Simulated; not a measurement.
# H2Hf, r2SCAN: a self-consistent calculation at fixed positions

Program: an electronic-structure code (development build), plane waves with its own PAW datasets. The cell is a known structure type with other elements put in, at an estimated volume. It was generated, and needn't be a real material.

## Input

Lengths are in Å, energies in eV and positions fractional. Keys for the starting density, mixing and convergence are left out.

```yaml
crystal:
  lattice:
    - [0.0, 2.580949, 2.580949]
    - [2.580949, 0.0, 2.580949]
    - [2.580949, 2.580949, 0.0]
  atoms:
    - { symbol: H, position: [0.25, 0.25, 0.25] }
    - { symbol: H, position: [0.75, 0.75, 0.75] }
    - { symbol: Hf, position: [0.0, 0.0, 0.0] }
kpoints:
  mp_grid: { grid: [6, 6, 6], shift: [0.0, 0.0, 0.0] }
magnetization:
  spin_polarized: false
scf:
  occupations: { method: fermi_dirac }
  lower_state_search: "off"
hamiltonian:
  pseudopotentials: { kind: paw }
  xc: r2scan
basis:
  ecutwfc: 500
```

## Result

- Free energy: -15765.7187 eV per cell, -5255.2396 eV per atom (its zero depends on the PAW datasets)
- Energy extrapolated to zero smearing: -15765.6988 eV per cell
- Valence electrons: 28
- k-points at the start of the run: 16
- Spin: not polarised

Electrons near each atom are the smooth valence density's integral over a sphere (radii in Å: H 0.66, Hf 1.40). The spheres may overlap, only waves up to 11 Å⁻¹ are summed, and the values aren't ionic charges.

| Atom | Electrons |
|---|---|
| H 1 | 0.66 |
| H 2 | 0.66 |
| Hf 3 | 23.71 |

Long-wave Fourier components of the smooth valence density, as its integral over the cell times exp(-iG·r), in electrons:

| h k l | d, Å | Re | Im |
|---|---|---|---|
| 0 0 1 | 2.980 | 17.2 | 0.00 |
| 0 1 0 | 2.980 | 17.2 | 0.00 |
| 1 0 0 | 2.980 | 17.2 | 0.00 |
| 1 1 1 | 2.980 | 17.2 | 0.00 |
| 0 1 1 | 2.581 | 14.4 | 0.00 |
| 1 0 1 | 2.581 | 14.4 | 0.00 |
| 1 1 0 | 2.581 | 14.4 | 0.00 |
| 0 1 -1 | 1.825 | 11.6 | 0.00 |
| 1 0 -1 | 1.825 | 11.6 | 0.00 |
| 1 1 2 | 1.825 | 11.6 | 0.00 |
| 1 2 1 | 1.825 | 11.6 | 0.00 |
| 1 -1 0 | 1.825 | 11.6 | 0.00 |
| 2 1 1 | 1.825 | 11.6 | 0.00 |
| 0 1 2 | 1.556 | 8.42 | 0.00 |

This state isn't known to be the ground state.
